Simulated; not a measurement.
# S3Bi4Cl4, a composed functional: a self-consistent calculation at fixed positions

Program: an electronic-structure code (development build), plane waves with its own PAW datasets. The cell is a crystal's, with a point defect. It was generated, and needn't be a real material.

## Input

Lengths are in Å, energies in eV and positions fractional. Keys for the starting density, mixing and convergence are left out.

```yaml
crystal:
  lattice:
    - [7.918994, -0.17812, -0.160445]
    - [-0.09182, 4.225923, -0.085319]
    - [-0.206839, -0.213367, 10.054545]
  atoms:
    - { symbol: S, position: [0.860523, 0.275945, 0.958083] }
    - { symbol: S, position: [0.698057, 0.821173, 0.429534] }
    - { symbol: S, position: [0.242593, 0.767364, 0.028818] }
    - { symbol: Bi, position: [0.129975, 0.202891, 0.861062] }
    - { symbol: Bi, position: [0.368487, 0.720811, 0.356541] }
    - { symbol: Bi, position: [0.583552, 0.221865, 0.616957] }
    - { symbol: Bi, position: [0.865833, 0.76538, 0.131228] }
    - { symbol: Cl, position: [0.535275, 0.288891, 0.20862] }
    - { symbol: Cl, position: [0.975213, 0.771788, 0.661152] }
    - { symbol: Cl, position: [0.04018, 0.288478, 0.322736] }
    - { symbol: Cl, position: [0.468161, 0.825564, 0.816396] }
kpoints:
  mp_grid: { grid: [3, 4, 2], shift: [0.5, 0.5, 0.0] }
magnetization:
  spin_polarized: false
scf:
  occupations: { method: fermi_dirac }
  lower_state_search: "off"
hamiltonian:
  pseudopotentials: { kind: paw }
  xc:
    exchange: { pbe: { weight: 1.0, kappa: 1.213, mu: 0.1547 } }
    correlation: pbe
basis:
  ecutwfc: 420
```

## Result

- Free energy: -56091.9921 eV per cell, -5099.2720 eV per atom (its zero depends on the PAW datasets)
- Energy extrapolated to zero smearing: -56091.9816 eV per cell
- Valence electrons: 106
- k-points at the start of the run: 12
- Spin: not polarised

Electrons near each atom are the smooth valence density's integral over a sphere (radii in Å: S 1.32, Bi 1.40, Cl 1.28). The spheres may overlap, only waves up to 11 Å⁻¹ are summed, and the values aren't ionic charges.

| Atom | Electrons |
|---|---|
| S 1 | 5.34 |
| S 2 | 5.12 |
| S 3 | 5.09 |
| Bi 4 | 12.67 |
| Bi 5 | 12.54 |
| Bi 6 | 12.57 |
| Bi 7 | 12.49 |
| Cl 8 | 6.14 |
| Cl 9 | 6.12 |
| Cl 10 | 6.11 |
| Cl 11 | 6.13 |

Long-wave Fourier components of the smooth valence density, as its integral over the cell times exp(-iG·r), in electrons:

| h k l | d, Å | Re | Im |
|---|---|---|---|
| 0 0 1 | 10.042 | 3.14 | -3.69 |
| 1 0 0 | 7.908 | -0.58 | 0.44 |
| 1 0 -1 | 6.344 | 16.8 | -5.50 |
| 1 0 1 | 6.089 | 21.9 | -2.54 |
| 0 0 2 | 5.021 | -7.61 | 4.47 |
| 1 0 -2 | 4.322 | -22.1 | 3.91 |
| 0 1 0 | 4.220 | 6.01 | 3.54 |
| 1 0 2 | 4.160 | 27.2 | 4.83 |
| 2 0 0 | 3.954 | 12.5 | 1.10 |
| 0 1 -1 | 3.951 | -13.7 | -8.89 |
| 0 1 1 | 3.832 | 16.3 | 6.61 |
| 1 -1 0 | 3.795 | -1.13 | 1.84 |
| 2 0 -1 | 3.733 | -25.6 | 0.23 |
| 1 1 0 | 3.655 | 0.99 | 0.39 |

This state isn't known to be the ground state.
